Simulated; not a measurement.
# ZnCl3, a composed functional: a self-consistent calculation at fixed positions

Program: an electronic-structure code (development build), plane waves with its own PAW datasets. The system is an isolated atom, molecule or cluster in a periodic box.

## Input

Lengths are in Å, energies in eV and positions fractional. Keys for the starting density, mixing and convergence are left out.

```yaml
crystal:
  lattice:
    - [13.008677, 0.0, 0.0]
    - [0.0, 13.008677, 0.0]
    - [0.0, 0.0, 13.008677]
  atoms:
    - { symbol: Zn, position: [0.5, 0.5, 0.5] }
    - { symbol: Cl, position: [0.652640441, 0.5, 0.562707259] }
    - { symbol: Cl, position: [0.42367978, 0.632190499, 0.562707259] }
    - { symbol: Cl, position: [0.42367978, 0.367809501, 0.562707259] }
kpoints:
  mp_grid: { grid: [1, 1, 1], shift: [0, 0, 0] }
magnetization:
  spin_polarized: true
scf:
  occupations: { method: fermi_dirac }
hamiltonian:
  pseudopotentials: { kind: paw }
  xc:
    exchange: hjs_pbesol
    correlation: pbesol
    exx: { coeff: 0.266, omega: 0.28 }
basis:
  ecutwfc: 420
```

## Result

- Free energy: -6495.1407 eV per cell, -1623.7852 eV per atom (its zero depends on the PAW datasets)
- Valence electrons: 33
- k-points at the start of the run: 1
- Spin: collinear
- Total spin moment of the cell: about 1.0 μB

Electrons near each atom are the smooth valence density's integral over a sphere (radii in Å: Zn 1.40, Cl 1.28). The spheres may overlap, only waves up to 11 Å⁻¹ are summed, and the values aren't ionic charges. The spin moments are the program's own, from other spheres that don't overlap.

| Atom | Electrons | Spin moment, μB |
|---|---|---|
| Zn 1 | 11.60 | 0.03 |
| Cl 2 | 6.14 | 0.20 |
| Cl 3 | 6.13 | 0.22 |
| Cl 4 | 6.13 | 0.22 |

Long-wave Fourier components of the smooth valence density, as its integral over the cell times exp(-iG·r), in electrons:

| h k l | d, Å | Re | Im |
|---|---|---|---|
| 0 0 1 | 13.009 | -30.4 | 7.97 |
| 0 1 0 | 13.009 | -27.5 | 0.00 |
| 1 0 0 | 13.009 | -27.4 | -0.70 |
| 0 1 1 | 9.198 | 25.4 | -6.04 |
| 0 1 -1 | 9.198 | 25.4 | 6.04 |
| 1 0 1 | 9.198 | 25.7 | -5.41 |
| 1 0 -1 | 9.198 | 25.1 | 6.66 |
| 1 1 0 | 9.198 | 22.8 | -1.28 |
| 1 -1 0 | 9.198 | 22.8 | -1.28 |
| 1 1 1 | 7.511 | -20.8 | 5.55 |
| 1 1 -1 | 7.511 | -21.7 | -3.27 |
| 1 -1 1 | 7.511 | -20.8 | 5.55 |
| 1 -1 -1 | 7.511 | -21.7 | -3.27 |
| 0 0 2 | 6.504 | 23.6 | -13.1 |

This state isn't known to be the ground state.
